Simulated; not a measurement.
# Nb3Ga6, r2SCAN0: a self-consistent calculation at fixed positions

Program: an electronic-structure code (development build), plane waves with its own PAW datasets. The cell is a known structure type with other elements put in, at an estimated volume. It was generated, and needn't be a real material.

## Input

Lengths are in Å, energies in eV and positions fractional. Keys for the starting density, mixing and convergence are left out.

```yaml
crystal:
  lattice:
    - [2.520426, 4.365503, 0.0]
    - [-2.520426, 4.365503, 0.0]
    - [0.0, 0.0, 6.883208]
  atoms:
    - { symbol: Nb, position: [0.5, 0.5, 0.5] }
    - { symbol: Nb, position: [0.5, 0.0, 0.83333] }
    - { symbol: Nb, position: [0.0, 0.5, 0.16667] }
    - { symbol: Ga, position: [0.16667, 0.16667, 0.5] }
    - { symbol: Ga, position: [0.83333, 0.33334, 0.83333] }
    - { symbol: Ga, position: [0.66666, 0.16667, 0.16667] }
    - { symbol: Ga, position: [0.83333, 0.83333, 0.5] }
    - { symbol: Ga, position: [0.16667, 0.66666, 0.83333] }
    - { symbol: Ga, position: [0.33334, 0.83333, 0.16667] }
kpoints:
  mp_grid: { grid: [3, 3, 2], shift: [0, 0, 0] }
magnetization:
  spin_polarized: false
scf:
  occupations: { method: fermi_dirac }
hamiltonian:
  pseudopotentials: { kind: paw }
  xc: r2scan0
basis:
  ecutwfc: 500
```

## Result

The hybrid ran on the mesh above. Its free energy and density were then corrected to a 4×4×3 mesh, by adding the change that an r2SCAN run showed between the two meshes.

- Free energy: -36423.4185 eV per cell, -4047.0465 eV per atom (its zero depends on the PAW datasets)
- Valence electrons: 117
- k-points at the start of the run: 6
- Spin: not polarised

Electrons near each atom are the smooth valence density's integral over a sphere (radii in Å: Nb 1.40, Ga 1.40). The spheres may overlap, only waves up to 11 Å⁻¹ are summed, and the values aren't ionic charges.

| Atom | Electrons |
|---|---|
| Nb 1 | 11.18 |
| Nb 2 | 11.19 |
| Nb 3 | 11.19 |
| Ga 4 | 12.15 |
| Ga 5 | 12.15 |
| Ga 6 | 12.15 |
| Ga 7 | 12.15 |
| Ga 8 | 12.15 |
| Ga 9 | 12.15 |

Long-wave Fourier components of the smooth valence density, as its integral over the cell times exp(-iG·r), in electrons:

| h k l | d, Å | Re | Im |
|---|---|---|---|
| 1 1 0 | 4.365 | 1.33 | 0.00 |
| 0 1 0 | 4.365 | 1.33 | 0.00 |
| 1 0 0 | 4.365 | 1.33 | 0.00 |
| 0 1 1 | 3.687 | -1.83 | -3.17 |
| 0 1 -1 | 3.687 | -1.83 | 3.17 |
| 1 0 1 | 3.687 | -1.83 | 3.17 |
| 1 0 -1 | 3.687 | -1.83 | -3.17 |
| 1 1 1 | 3.687 | 3.67 | 0.00 |
| 1 1 -1 | 3.687 | 3.67 | 0.00 |
| 0 1 2 | 2.703 | 2.72 | -4.72 |
| 0 1 -2 | 2.703 | 2.72 | 4.72 |
| 1 0 2 | 2.703 | 2.72 | 4.72 |
| 1 0 -2 | 2.703 | 2.72 | -4.72 |
| 1 1 2 | 2.703 | -5.45 | 0.00 |

This state isn't known to be the ground state.
